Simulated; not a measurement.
# S4Tl3Ta, r2SCAN: a self-consistent calculation at fixed positions

Program: an electronic-structure code (development build), plane waves with its own PAW datasets. The cell is strained, with displaced atoms. It was generated, and needn't be a real material.

## Input

Lengths are in Å, energies in eV and positions fractional. Keys for the starting density, mixing and convergence are left out.

```yaml
crystal:
  lattice:
    - [-3.973655, 3.874536, 3.8124]
    - [3.954272, -3.869657, 3.788138]
    - [3.927877, 3.823879, -3.807521]
  atoms:
    - { symbol: S, position: [0.362234, 0.338276, 0.352865] }
    - { symbol: S, position: [0.63369, 0.979309, 0.992342] }
    - { symbol: S, position: [0.997823, 0.989068, 0.635006] }
    - { symbol: S, position: [0.990296, 0.631858, 0.974039] }
    - { symbol: Tl, position: [0.992528, 0.486923, 0.504709] }
    - { symbol: Tl, position: [0.500999, 0.993266, 0.494624] }
    - { symbol: Tl, position: [0.514906, 0.509557, 0.00997] }
    - { symbol: Ta, position: [0.98166, 0.007425, 0.98766] }
kpoints:
  mp_grid: { grid: [4, 4, 4], shift: [0.5, 0.5, 0.0] }
magnetization:
  spin_polarized: false
scf:
  occupations: { method: fermi_dirac }
  lower_state_search: "off"
hamiltonian:
  pseudopotentials: { kind: paw }
  xc: r2scan
basis:
  ecutwfc: 500
```

## Result

- Free energy: -47949.1163 eV per cell, -5993.6395 eV per atom (its zero depends on the PAW datasets)
- Energy extrapolated to zero smearing: -47949.1163 eV per cell
- Valence electrons: 76
- k-points at the start of the run: 32
- Spin: not polarised

Electrons near each atom are the smooth valence density's integral over a sphere (radii in Å: S 1.32, Tl 1.40, Ta 1.40). The spheres may overlap, only waves up to 11 Å⁻¹ are summed, and the values aren't ionic charges.

| Atom | Electrons |
|---|---|
| S 1 | 5.28 |
| S 2 | 5.36 |
| S 3 | 5.30 |
| S 4 | 5.22 |
| Tl 5 | 11.15 |
| Tl 6 | 11.15 |
| Tl 7 | 11.16 |
| Ta 8 | 11.12 |

Long-wave Fourier components of the smooth valence density, as the integral over the cell of the density times exp(-iG·r), in electrons:

| h k l | d, Å | Re | Im |
|---|---|---|---|
| 1 -1 0 | 5.540 | 3.46 | 1.37 |
| 1 0 -1 | 5.485 | 3.19 | -1.20 |
| 0 0 1 | 5.475 | 3.15 | 0.84 |
| 0 1 0 | 5.457 | 3.50 | 0.15 |
| 1 0 0 | 5.412 | 2.94 | 2.92 |
| 0 1 -1 | 5.405 | 3.56 | 0.82 |
| 1 -1 -1 | 3.941 | 25.2 | 1.43 |
| 1 -1 1 | 3.849 | 24.7 | 0.45 |
| 1 1 -1 | 3.800 | 24.5 | 0.07 |
| 2 -1 -1 | 3.204 | -2.73 | -4.91 |
| 1 -2 0 | 3.192 | -0.66 | 8.95 |
| 1 0 -2 | 3.177 | -1.54 | 7.72 |
| 0 1 1 | 3.168 | -3.00 | 8.03 |
| 2 -1 0 | 3.164 | -2.43 | -4.90 |

This state isn't known to be the ground state.
